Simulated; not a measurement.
# CO2AsH3, PBE: a self-consistent calculation at fixed positions

Program: an electronic-structure code (development build), plane waves with its own PAW datasets. The system is an isolated atom, molecule or cluster in a periodic box.

## Input

Lengths are in Å, energies in eV and positions fractional. Keys for the starting density, mixing and convergence are left out.

```yaml
crystal:
  lattice:
    - [11.194641, 0.0, 0.0]
    - [0.0, 10.997231, 0.0]
    - [0.0, 0.0, 11.50911]
  atoms:
    - { symbol: C, position: [0.489723959, 0.534552774, 0.438111696] }
    - { symbol: O, position: [0.424030708, 0.43236099, 0.42226544] }
    - { symbol: O, position: [0.580886989, 0.573129092, 0.357451092] }
    - { symbol: As, position: [0.453366704, 0.628666205, 0.555315296] }
    - { symbol: H, position: [0.481822756, 0.371333795, 0.390875794] }
    - { symbol: H, position: [0.635214419, 0.504592604, 0.354818384] }
    - { symbol: H, position: [0.364785581, 0.586293321, 0.645181616] }
kpoints:
  mp_grid: { grid: [1, 1, 1], shift: [0.0, 0.0, 0.0] }
magnetization:
  spin_polarized: false
scf:
  occupations: { method: fixed }
  lower_state_search: "off"
hamiltonian:
  pseudopotentials: { kind: paw }
  xc: pbe
basis:
  ecutwfc: 420
```

## Result

- Free energy: -6285.7372 eV per cell, -897.9625 eV per atom (its zero depends on the PAW datasets)
- Valence electrons: 34
- k-points at the start of the run: 1
- Spin: not polarised

Electrons near each atom are the smooth valence density's integral over a sphere (radii in Å: C 1.06, O 0.95, As 1.40, H 0.66). The spheres may overlap, only waves up to 11 Å⁻¹ are summed, and the values aren't ionic charges.

| Atom | Electrons |
|---|---|
| C 1 | 4.74 |
| O 2 | 5.97 |
| O 3 | 5.90 |
| As 4 | 14.58 |
| H 5 | 0.97 |
| H 6 | 1.05 |
| H 7 | 0.70 |

Long-wave Fourier components of the smooth valence density, as its integral over the cell times exp(-iG·r), in electrons:

| h k l | d, Å | Re | Im |
|---|---|---|---|
| 0 0 1 | 11.509 | -28.0 | -4.32 |
| 1 0 0 | 11.195 | -30.2 | -4.50 |
| 0 1 0 | 10.997 | -26.7 | 11.6 |
| 1 0 1 | 8.025 | 28.2 | 8.37 |
| 1 0 -1 | 8.025 | 22.0 | 1.21 |
| 0 1 1 | 7.951 | 18.8 | -4.81 |
| 0 1 -1 | 7.951 | 24.6 | -14.7 |
| 1 1 0 | 7.845 | 24.4 | -7.48 |
| 1 -1 0 | 7.845 | 22.8 | 13.5 |
| 1 1 1 | 6.482 | -20.2 | 4.15 |
| 1 1 -1 | 6.482 | -20.7 | 6.98 |
| 1 -1 1 | 6.482 | -23.5 | -19.2 |
| 1 -1 -1 | 6.482 | -13.2 | -5.38 |
| 0 0 2 | 5.755 | 14.2 | 4.35 |

This state isn't known to be the ground state.
